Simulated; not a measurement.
# K6B2P3, PBE: a self-consistent calculation at fixed positions

Program: an electronic-structure code (development build), plane waves with its own PAW datasets. The cell is a crystal's, with a point defect. It was generated, and needn't be a real material.

## Input

Lengths are in Å, energies in eV and positions fractional. Keys for the starting density, mixing and convergence are left out.

```yaml
crystal:
  lattice:
    - [4.73678, 4.702527, 0.113797]
    - [4.673338, -4.635747, -0.127547]
    - [3.256719, -0.205328, -8.60578]
  atoms:
    - { symbol: K, position: [0.159141, 0.265571, 0.528148] }
    - { symbol: K, position: [0.747939, 0.839908, 0.99125] }
    - { symbol: K, position: [0.855556, 0.730602, 0.492609] }
    - { symbol: K, position: [0.266612, 0.129676, 0.02014] }
    - { symbol: B, position: [0.70602, 0.296369, 0.737393] }
    - { symbol: B, position: [0.295681, 0.702226, 0.251984] }
    - { symbol: K, position: [0.365824, 0.658748, 0.735122] }
    - { symbol: K, position: [0.664157, 0.337729, 0.247858] }
    - { symbol: P, position: [0.839736, 0.416819, 0.856644] }
    - { symbol: P, position: [0.399929, 0.833647, 0.363128] }
    - { symbol: P, position: [0.138057, 0.599937, 0.143201] }
kpoints:
  mp_grid: { grid: [3, 3, 2], shift: [0.5, 0.5, 0.5] }
magnetization:
  spin_polarized: false
scf:
  occupations: { method: fermi_dirac }
  lower_state_search: "off"
hamiltonian:
  pseudopotentials: { kind: paw }
  xc: pbe
basis:
  ecutwfc: 420
```

## Result

- Free energy: -11806.6679 eV per cell, -1073.3334 eV per atom (its zero depends on the PAW datasets)
- Energy extrapolated to zero smearing: -11806.5656 eV per cell
- Valence electrons: 75
- k-points at the start of the run: 9
- Spin: not polarised

Electrons near each atom are the smooth valence density's integral over a sphere (radii in Å: K 1.40, B 1.15, P 1.39). The spheres may overlap, only waves up to 11 Å⁻¹ are summed, and the values aren't ionic charges.

| Atom | Electrons |
|---|---|
| K 1 | 7.81 |
| K 2 | 7.83 |
| K 3 | 7.83 |
| K 4 | 7.83 |
| B 5 | 2.46 |
| B 6 | 3.00 |
| K 7 | 7.82 |
| K 8 | 7.81 |
| P 9 | 4.49 |
| P 10 | 4.67 |
| P 11 | 4.54 |

Long-wave Fourier components of the smooth valence density, as its integral over the cell times exp(-iG·r), in electrons:

| h k l | d, Å | Re | Im |
|---|---|---|---|
| 0 0 1 | 8.592 | 1.87 | -2.96 |
| 1 0 0 | 6.502 | -0.97 | -1.57 |
| 0 1 0 | 6.300 | -6.95 | 4.68 |
| 0 1 1 | 5.975 | 4.62 | -4.07 |
| 1 0 1 | 5.864 | -3.70 | 4.06 |
| 1 0 -1 | 4.697 | -4.18 | 0.88 |
| 1 -1 0 | 4.664 | 1.80 | -0.95 |
| 1 1 1 | 4.641 | 2.98 | 0.88 |
| 0 1 -1 | 4.496 | 6.61 | 0.55 |
| 1 1 0 | 4.396 | -5.01 | -4.36 |
| 0 0 2 | 4.296 | 6.31 | -1.15 |
| 1 -1 -1 | 4.192 | 7.21 | -6.46 |
| 0 1 2 | 4.155 | 11.4 | 2.59 |
| 1 0 2 | 4.029 | 6.46 | -2.86 |

This state isn't known to be the ground state.
